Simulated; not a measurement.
# O4TbBi2I, r2SCAN +U: a self-consistent calculation at fixed positions

Program: an electronic-structure code (development build), plane waves with its own PAW datasets. The cell is strained, with displaced atoms. It was generated, and needn't be a real material.

## Input

Lengths are in Å, energies in eV and positions fractional. Keys for the starting density, mixing and convergence are left out.

```yaml
crystal:
  lattice:
    - [3.935417, -0.098008, -5.7e-05]
    - [-0.098008, 3.98885, 0.08013]
    - [-0.00014, 0.196015, 10.203757]
  atoms:
    - { symbol: O, position: [0.488195, 0.003834, 0.849576] }
    - { symbol: O, position: [0.095125, 0.476973, 0.855172] }
    - { symbol: O, position: [0.403619, 0.877313, 0.152896] }
    - { symbol: O, position: [0.038056, 0.564986, 0.160026] }
    - { symbol: Tb, position: [0.007212, 0.08368, 0.980037] }
    - { symbol: Bi, position: [0.51145, 0.52779, 0.753219] }
    - { symbol: Bi, position: [0.575564, 0.551464, 0.259291] }
    - { symbol: I, position: [0.01309, 0.994093, 0.537813] }
kpoints:
  mp_grid: { grid: [5, 5, 2], shift: [0.5, 0.0, 0.5] }
magnetization:
  spin_polarized: false
scf:
  occupations: { method: gaussian, width: 0.1737 }
hamiltonian:
  pseudopotentials: { kind: paw }
  xc: r2scan
  hubbard:
    projectors: all-electron-ortho-atomic
    sites: [{ species: Tb, l: f, u_eff: 5.03 }]
basis:
  ecutwfc: 500
```

## Result

- Free energy: -44575.3217 eV per cell, -5571.9152 eV per atom (its zero depends on the PAW datasets)
- Energy extrapolated to zero smearing: -44575.3217 eV per cell
- Valence electrons: 90
- k-points at the start of the run: 25
- Spin: not polarised

Electrons near each atom are the smooth valence density's integral over a sphere (radii in Å: O 0.95, Tb 1.40, Bi 1.40, I 1.40). The spheres may overlap, only waves up to 11 Å⁻¹ are summed, and the values aren't ionic charges.

| Atom | Electrons |
|---|---|
| O 1 | 5.74 |
| O 2 | 5.89 |
| O 3 | 5.82 |
| O 4 | 5.68 |
| Tb 5 | 16.80 |
| Bi 6 | 12.91 |
| Bi 7 | 13.23 |
| I 8 | 15.12 |

Eigenvalues of the Hubbard occupation matrices (for one spin):

- Tb 5 4f: 0.01 0.01 0.04 1.00 1.00 1.00 1.00

Long-wave Fourier components of the smooth valence density, as its integral over the cell times exp(-iG·r), in electrons:

| h k l | d, Å | Re | Im |
|---|---|---|---|
| 0 0 1 | 10.198 | 15.0 | 5.62 |
| 0 0 2 | 5.099 | -2.96 | -0.45 |
| 0 1 0 | 3.983 | 4.14 | 3.14 |
| 1 0 0 | 3.932 | 7.21 | -3.80 |
| 0 1 1 | 3.760 | 7.05 | 0.45 |
| 1 0 1 | 3.670 | 4.94 | -2.21 |
| 1 0 -1 | 3.667 | -1.23 | -6.09 |
| 0 1 -1 | 3.662 | -7.41 | -9.53 |
| 0 0 3 | 3.399 | -14.4 | 13.4 |
| 0 1 2 | 3.200 | 43.0 | -14.1 |
| 1 0 2 | 3.116 | 34.7 | -7.77 |
| 1 0 -2 | 3.111 | 37.1 | 0.67 |
| 0 1 -2 | 3.081 | 28.2 | -7.96 |
| 1 -1 0 | 2.870 | 17.9 | 6.09 |

This state isn't known to be the ground state.
